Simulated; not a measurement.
# NiGeCa3, PBE: a self-consistent calculation at fixed positions

Program: an electronic-structure code (development build), plane waves with its own PAW datasets. The cell is a known structure type with other elements put in, at an estimated volume. It was generated, and needn't be a real material.

## Input

Lengths are in Å, energies in eV and positions fractional. Keys for the starting density, mixing and convergence are left out.

```yaml
crystal:
  lattice:
    - [4.86244, 0.0, 0.0]
    - [0.0, 4.86244, 0.0]
    - [0.0, 0.0, 4.86244]
  atoms:
    - { symbol: Ni, position: [0.0, 0.0, 0.0] }
    - { symbol: Ge, position: [0.5, 0.5, 0.5] }
    - { symbol: Ca, position: [0.0, 0.5, 0.5] }
    - { symbol: Ca, position: [0.5, 0.0, 0.5] }
    - { symbol: Ca, position: [0.5, 0.5, 0.0] }
kpoints:
  mp_grid: { grid: [4, 4, 4], shift: [0.0, 0.0, 0.0] }
magnetization:
  spin_polarized: false
scf:
  occupations: { method: gaussian, width: 0.0269 }
  lower_state_search: "off"
hamiltonian:
  pseudopotentials: { kind: paw }
  xc: pbe
basis:
  ecutwfc: 420
```

## Result

- Free energy: -15580.9655 eV per cell, -3116.1931 eV per atom (its zero depends on the PAW datasets)
- Energy extrapolated to zero smearing: -15580.9620 eV per cell
- Valence electrons: 62
- k-points at the start of the run: 10
- Spin: not polarised

Electrons near each atom are the smooth valence density's integral over a sphere (radii in Å: Ni 1.38, Ge 1.40, Ca 1.40). The spheres may overlap, only waves up to 11 Å⁻¹ are summed, and the values aren't ionic charges.

| Atom | Electrons |
|---|---|
| Ni 1 | 17.16 |
| Ge 2 | 13.79 |
| Ca 3 | 8.84 |
| Ca 4 | 8.84 |
| Ca 5 | 8.84 |

Long-wave Fourier components of the smooth valence density, as its integral over the cell times exp(-iG·r), in electrons:

| h k l | d, Å | Re | Im |
|---|---|---|---|
| 0 0 1 | 4.862 | -3.77 | 0.00 |
| 0 1 0 | 4.862 | -3.77 | 0.00 |
| 1 0 0 | 4.862 | -3.77 | 0.00 |
| 0 1 1 | 3.438 | 18.9 | 0.00 |
| 0 1 -1 | 3.438 | 18.9 | 0.00 |
| 1 0 1 | 3.438 | 18.9 | 0.00 |
| 1 0 -1 | 3.438 | 18.9 | 0.00 |
| 1 1 0 | 3.438 | 18.9 | 0.00 |
| 1 -1 0 | 3.438 | 18.9 | 0.00 |
| 1 1 1 | 2.807 | 19.8 | 0.00 |
| 1 1 -1 | 2.807 | 19.8 | 0.00 |
| 1 -1 1 | 2.807 | 19.8 | 0.00 |
| 1 -1 -1 | 2.807 | 19.8 | 0.00 |
| 0 0 2 | 2.431 | 34.4 | 0.00 |

This state isn't known to be the ground state.
